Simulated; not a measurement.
# Ba2CaOsO6, PBE: a self-consistent calculation at fixed positions

Program: an electronic-structure code (development build), plane waves with its own PAW datasets. The cell is strained, with displaced atoms. It was generated, and needn't be a real material.

## Input

Lengths are in Å, energies in eV and positions fractional. Keys for the starting density, mixing and convergence are left out.

```yaml
crystal:
  lattice:
    - [-0.071859, 4.248721, 4.194599]
    - [4.136154, -0.026001, 4.148741]
    - [4.153454, 4.220162, -0.043301]
  atoms:
    - { symbol: Ba, position: [0.250553, 0.260075, 0.25739] }
    - { symbol: Ba, position: [0.739268, 0.737405, 0.761048] }
    - { symbol: Ca, position: [0.47234, 0.519515, 0.502844] }
    - { symbol: Os, position: [0.031338, 0.999949, 0.960793] }
    - { symbol: O, position: [0.798592, 0.201486, 0.209185] }
    - { symbol: O, position: [0.242092, 0.774348, 0.217619] }
    - { symbol: O, position: [0.230206, 0.76902, 0.761291] }
    - { symbol: O, position: [0.744712, 0.239387, 0.757333] }
    - { symbol: O, position: [0.221994, 0.237794, 0.746244] }
    - { symbol: O, position: [0.76893, 0.774081, 0.244263] }
kpoints:
  mp_grid: { grid: [4, 4, 4], shift: [0.0, 0.0, 0.0] }
magnetization:
  spin_polarized: false
scf:
  occupations: { method: fermi_dirac }
  lower_state_search: "off"
hamiltonian:
  pseudopotentials: { kind: paw }
  xc: pbe
basis:
  ecutwfc: 420
```

## Result

- Free energy: -28511.8639 eV per cell, -2851.1864 eV per atom (its zero depends on the PAW datasets)
- Energy extrapolated to zero smearing: -28511.7538 eV per cell
- Valence electrons: 82
- k-points at the start of the run: 36
- Spin: not polarised

Electrons near each atom are the smooth valence density's integral over a sphere (radii in Å: Ba 1.40, Ca 1.40, Os 1.40, O 0.95). The spheres may overlap, only waves up to 11 Å⁻¹ are summed, and the values aren't ionic charges.

| Atom | Electrons |
|---|---|
| Ba 1 | 7.36 |
| Ba 2 | 7.36 |
| Ca 3 | 8.88 |
| Os 4 | 15.93 |
| O 5 | 5.68 |
| O 6 | 5.67 |
| O 7 | 5.80 |
| O 8 | 5.62 |
| O 9 | 5.79 |
| O 10 | 5.63 |

Long-wave Fourier components of the smooth valence density, as its integral over the cell times exp(-iG·r), in electrons:

| h k l | d, Å | Re | Im |
|---|---|---|---|
| 1 0 0 | 4.914 | 8.12 | -3.73 |
| 0 0 1 | 4.870 | 7.63 | 3.27 |
| 0 1 0 | 4.842 | 8.53 | 1.07 |
| 1 1 1 | 4.803 | 10.5 | 0.65 |
| 1 0 1 | 4.247 | 17.9 | 1.33 |
| 1 1 0 | 4.193 | 18.3 | -2.21 |
| 0 1 1 | 4.180 | 18.7 | 0.83 |
| 1 -1 0 | 2.998 | 12.9 | 1.44 |
| 1 0 -1 | 2.992 | 12.1 | -0.87 |
| 2 1 1 | 2.984 | 12.6 | -1.48 |
| 0 1 -1 | 2.983 | 12.2 | -0.62 |
| 1 1 2 | 2.960 | 12.1 | -0.41 |
| 1 2 1 | 2.929 | 13.0 | -1.24 |
| 2 0 1 | 2.569 | 6.24 | -2.87 |

This state isn't known to be the ground state.
